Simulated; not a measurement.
# Zn2S2, r2SCAN: a self-consistent calculation at fixed positions

Program: an electronic-structure code (development build), plane waves with its own PAW datasets. The cell is a known structure type with other elements put in, at an estimated volume. It was generated, and needn't be a real material.

## Input

Lengths are in Å, energies in eV and positions fractional. Keys for the starting density, mixing and convergence are left out.

```yaml
crystal:
  lattice:
    - [3.849902, 0.0, 0.0]
    - [-1.924951, 3.334115, 0.0]
    - [0.0, 0.0, 6.302299]
  atoms:
    - { symbol: Zn, position: [0.33333, 0.66667, 0.0] }
    - { symbol: Zn, position: [0.66666, 0.33333, 0.5] }
    - { symbol: S, position: [0.33333, 0.66667, 0.385] }
    - { symbol: S, position: [0.66666, 0.33333, 0.885] }
kpoints:
  mp_grid: { grid: [5, 5, 3], shift: [0.0, 0.0, 0.5] }
magnetization:
  spin_polarized: false
scf:
  occupations: { method: gaussian, width: 0.0363 }
  lower_state_search: "off"
hamiltonian:
  pseudopotentials: { kind: paw }
  xc: r2scan
basis:
  ecutwfc: 500
```

## Result

- Free energy: -8466.8433 eV per cell, -2116.7108 eV per atom (its zero depends on the PAW datasets)
- Energy extrapolated to zero smearing: -8466.8433 eV per cell
- Valence electrons: 36
- k-points at the start of the run: 10
- Spin: not polarised

Electrons near each atom are the smooth valence density's integral over a sphere (radii in Å: Zn 1.40, S 1.32). The spheres may overlap, only waves up to 11 Å⁻¹ are summed, and the values aren't ionic charges.

| Atom | Electrons |
|---|---|
| Zn 1 | 11.38 |
| Zn 2 | 11.38 |
| S 3 | 5.46 |
| S 4 | 5.46 |

Long-wave Fourier components of the smooth valence density, as its integral over the cell times exp(-iG·r), in electrons:

| h k l | d, Å | Re | Im |
|---|---|---|---|
| 0 1 0 | 3.334 | -12.0 | 0.00 |
| 1 0 0 | 3.334 | -12.0 | 0.00 |
| 1 -1 0 | 3.334 | -12.0 | 0.00 |
| 0 0 2 | 3.151 | 18.0 | 5.72 |
| 0 1 1 | 2.947 | 2.95 | 11.1 |
| 0 1 -1 | 2.947 | -2.95 | 11.1 |
| 1 0 1 | 2.947 | -2.95 | -11.1 |
| 1 0 -1 | 2.947 | 2.95 | -11.1 |
| 1 -1 1 | 2.947 | 2.95 | 11.1 |
| 1 -1 -1 | 2.947 | -2.95 | 11.1 |
| 0 1 2 | 2.290 | -7.32 | -1.35 |
| 0 1 -2 | 2.290 | -7.32 | 1.35 |
| 1 0 2 | 2.290 | -7.32 | -1.35 |
| 1 0 -2 | 2.290 | -7.32 | 1.35 |

This state isn't known to be the ground state.
